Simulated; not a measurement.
# O6Ba2YRu, a composed functional: a self-consistent calculation at fixed positions

Program: an electronic-structure code (development build), plane waves with its own PAW datasets. The cell is strained, with displaced atoms. It was generated, and needn't be a real material.

## Input

Lengths are in Å, energies in eV and positions fractional. Keys for the starting density, mixing and convergence are left out.

```yaml
crystal:
  lattice:
    - [0.12424, 4.174559, 4.167863]
    - [4.200484, 0.092843, 4.19926]
    - [4.206663, 4.212135, 0.086665]
  atoms:
    - { symbol: O, position: [0.736972, 0.239442, 0.302972] }
    - { symbol: O, position: [0.257832, 0.7282, 0.25972] }
    - { symbol: O, position: [0.271304, 0.724298, 0.746487] }
    - { symbol: O, position: [0.720076, 0.276777, 0.745009] }
    - { symbol: O, position: [0.259548, 0.268178, 0.733945] }
    - { symbol: O, position: [0.713332, 0.748165, 0.275056] }
    - { symbol: Ba, position: [0.244865, 0.252906, 0.234163] }
    - { symbol: Ba, position: [0.724439, 0.747473, 0.751209] }
    - { symbol: "Y", position: [0.004974, 0.994859, 0.99682] }
    - { symbol: Ru, position: [0.493687, 0.51385, 0.495423] }
kpoints:
  mp_grid: { grid: [2, 2, 2], shift: [0, 0, 0] }
magnetization:
  spin_polarized: false
scf:
  occupations: { method: methfessel_paxton, width: 0.2572 }
hamiltonian:
  pseudopotentials: { kind: paw }
  xc: { exchange: pbe, correlation: pbe, exx: { coeff: 0.092 } }
basis:
  ecutwfc: 420
```

## Result

The hybrid ran on the mesh above. Its free energy and density were then corrected to a 4×4×4 mesh, by adding the change that a PBE run showed between the two meshes.

- Free energy: -25043.1728 eV per cell, -2504.3173 eV per atom (its zero depends on the PAW datasets)
- Valence electrons: 83
- k-points at the start of the run: 8
- Spin: not polarised

Electrons near each atom are the smooth valence density's integral over a sphere (radii in Å: O 0.95, Ba 1.40, Y 1.40, Ru 1.40). The spheres may overlap, only waves up to 11 Å⁻¹ are summed, and the values aren't ionic charges.

| Atom | Electrons |
|---|---|
| O 1 | 5.69 |
| O 2 | 5.72 |
| O 3 | 5.74 |
| O 4 | 5.70 |
| O 5 | 5.70 |
| O 6 | 5.73 |
| Ba 7 | 7.39 |
| Ba 8 | 7.39 |
| Y 9 | 9.29 |
| Ru 10 | 16.01 |

Long-wave Fourier components of the smooth valence density, as its integral over the cell times exp(-iG·r), in electrons:

| h k l | d, Å | Re | Im |
|---|---|---|---|
| 1 1 1 | 4.901 | -6.74 | 0.49 |
| 0 0 1 | 4.766 | -7.92 | 0.21 |
| 0 1 0 | 4.757 | -7.81 | 1.28 |
| 1 0 0 | 4.709 | -9.56 | -1.01 |
| 1 0 1 | 4.145 | 18.5 | -2.70 |
| 1 1 0 | 4.139 | 18.8 | -0.45 |
| 0 1 1 | 4.139 | 18.7 | -1.53 |
| 1 1 2 | 2.975 | 12.8 | 3.06 |
| 1 2 1 | 2.969 | 12.3 | 0.44 |
| 2 1 1 | 2.947 | 12.2 | -0.90 |
| 0 1 -1 | 2.910 | 11.7 | 1.25 |
| 1 0 -1 | 2.886 | 12.3 | -1.18 |
| 1 -1 0 | 2.884 | 11.9 | 3.13 |
| 1 2 2 | 2.541 | -0.33 | 0.65 |

This state isn't known to be the ground state.
